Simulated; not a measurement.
# Si4Ru4Sm2, PBE: a self-consistent calculation at fixed positions

Program: an electronic-structure code (development build), plane waves with its own PAW datasets. The cell is a known structure type with other elements put in, at an estimated volume. It was generated, and needn't be a real material.

## Input

Lengths are in Å, energies in eV and positions fractional. Keys for the starting density, mixing and convergence are left out.

```yaml
crystal:
  lattice:
    - [4.08453283, 4.08453283, 0.0]
    - [-4.08453283, 4.08453283, 0.0]
    - [2.04226642, 2.04226642, -4.97783428]
  atoms:
    - { symbol: Si, position: [0.378, 0.0, 0.244] }
    - { symbol: Si, position: [0.878, 0.5, 0.244] }
    - { symbol: Si, position: [0.122, 0.5, 0.756] }
    - { symbol: Si, position: [0.622, 0.0, 0.756] }
    - { symbol: Ru, position: [0.0, 0.75, 0.5] }
    - { symbol: Ru, position: [0.5, 0.25, 0.5] }
    - { symbol: Ru, position: [0.0, 0.25, 0.5] }
    - { symbol: Ru, position: [0.5, 0.75, 0.5] }
    - { symbol: Sm, position: [0.0, 0.0, 0.0] }
    - { symbol: Sm, position: [0.5, 0.5, 0.0] }
kpoints:
  mp_grid: { grid: [4, 3, 4], shift: [0.0, 0.5, 0.5] }
magnetization:
  spin_polarized: true
scf:
  occupations: { method: gaussian, width: 0.0548 }
hamiltonian:
  pseudopotentials: { kind: paw }
  xc: pbe
basis:
  ecutwfc: 420
```

## Result

- Free energy: -42554.3450 eV per cell, -4255.4345 eV per atom (its zero depends on the PAW datasets)
- Energy extrapolated to zero smearing: -42554.3333 eV per cell
- Valence electrons: 112
- k-points at the start of the run: 12
- Spin: collinear
- Total spin moment of the cell: about 11.2 μB

Electrons near each atom are the smooth valence density's integral over a sphere (radii in Å: Si 1.40, Ru 1.40, Sm 1.40). The spheres may overlap, only waves up to 11 Å⁻¹ are summed, and the values aren't ionic charges. The spin moments are the program's own, from other spheres that don't overlap.

| Atom | Electrons | Spin moment, μB |
|---|---|---|
| Si 1 | 3.95 | 0.00 |
| Si 2 | 3.95 | 0.00 |
| Si 3 | 3.95 | 0.00 |
| Si 4 | 3.95 | 0.00 |
| Ru 5 | 15.42 | -0.05 |
| Ru 6 | 15.42 | -0.05 |
| Ru 7 | 15.42 | -0.05 |
| Ru 8 | 15.42 | -0.05 |
| Sm 9 | 13.77 | 5.46 |
| Sm 10 | 13.77 | 5.46 |

Long-wave Fourier components of the smooth valence density, as its integral over the cell times exp(-iG·r), in electrons:

| h k l | d, Å | Re | Im |
|---|---|---|---|
| 0 0 1 | 4.978 | -27.7 | 0.00 |
| 1 1 0 | 3.779 | 15.9 | 0.00 |
| 1 1 1 | 3.779 | 15.9 | 0.00 |
| 1 -1 0 | 3.779 | 15.9 | 0.00 |
| 1 -1 1 | 3.779 | 15.9 | 0.00 |
| 0 2 0 | 2.888 | -16.7 | 0.00 |
| 2 0 1 | 2.888 | -16.7 | 0.00 |
| 1 1 2 | 2.576 | 16.5 | 0.00 |
| 1 -1 2 | 2.576 | 16.5 | 0.00 |
| 1 1 -1 | 2.576 | 16.5 | 0.00 |
| 1 -1 -1 | 2.576 | 16.5 | 0.00 |
| 0 2 1 | 2.498 | 46.0 | 0.00 |
| 0 2 -1 | 2.498 | 46.0 | 0.00 |
| 2 0 2 | 2.498 | 46.0 | 0.00 |

This state isn't known to be the ground state. An open f shell has many self-consistent states, and a run often ends in a higher one.
